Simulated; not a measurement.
# AuMg, a composed functional: a self-consistent calculation at fixed positions

Program: an electronic-structure code (development build), plane waves with its own PAW datasets. The cell is a known structure type with other elements put in, then strained and with its atoms displaced. It was generated, and needn't be a real material.

## Input

Lengths are in Å, energies in eV and positions fractional. Keys for the starting density, mixing and convergence are left out.

```yaml
crystal:
  lattice:
    - [3.238297, -0.060888, 0.039976]
    - [-0.060888, 3.181735, -0.065725]
    - [0.039976, -0.065725, 3.289132]
  atoms:
    - { symbol: Au, position: [0.034569, 0.02012, 0.965168] }
    - { symbol: Mg, position: [0.587079, 0.473462, 0.488522] }
kpoints:
  mp_grid: { grid: [4, 4, 4], shift: [0, 0, 0] }
magnetization:
  spin_polarized: false
scf:
  occupations: { method: fermi_dirac, width: 0.0585 }
hamiltonian:
  pseudopotentials: { kind: paw }
  xc:
    exchange: pbe
    correlation: pbe
    exx: { coeff: 0.41, omega: 0.18 }
basis:
  ecutwfc: 420
```

## Result

The hybrid ran on the mesh above. Its free energy and density were then corrected to a 6×6×6 mesh, by adding the change that a PBE run showed between the two meshes.

- Free energy: -15079.5326 eV per cell, -7539.7663 eV per atom (its zero depends on the PAW datasets)
- Valence electrons: 29
- k-points at the start of the run: 36
- Spin: not polarised

Electrons near each atom are the smooth valence density's integral over a sphere (radii in Å: Au 1.40, Mg 1.40). The spheres may overlap, only waves up to 11 Å⁻¹ are summed, and the values aren't ionic charges.

| Atom | Electrons |
|---|---|
| Au 1 | 17.97 |
| Mg 2 | 9.17 |

Long-wave Fourier components of the smooth valence density, as its integral over the cell times exp(-iG·r), in electrons:

| h k l | d, Å | Re | Im |
|---|---|---|---|
| 0 0 1 | 3.286 | 5.00 | 2.24 |
| 1 0 0 | 3.236 | 5.97 | 1.16 |
| 0 1 0 | 3.178 | 5.06 | -2.80 |
| 1 0 1 | 2.333 | 14.4 | -2.84 |
| 0 1 -1 | 2.332 | 14.6 | -2.41 |
| 1 -1 0 | 2.311 | 13.4 | -4.86 |
| 1 0 -1 | 2.279 | 12.8 | -7.22 |
| 0 1 1 | 2.240 | 14.3 | 2.22 |
| 1 1 0 | 2.226 | 13.5 | -5.07 |
| 1 -1 1 | 1.932 | 2.04 | 4.23 |
| 1 1 -1 | 1.853 | 0.25 | -0.86 |
| 1 -1 -1 | 1.851 | 1.94 | 2.01 |
| 1 1 1 | 1.833 | 0.76 | 0.90 |
| 0 0 2 | 1.643 | 9.26 | 2.74 |

This state isn't known to be the ground state.
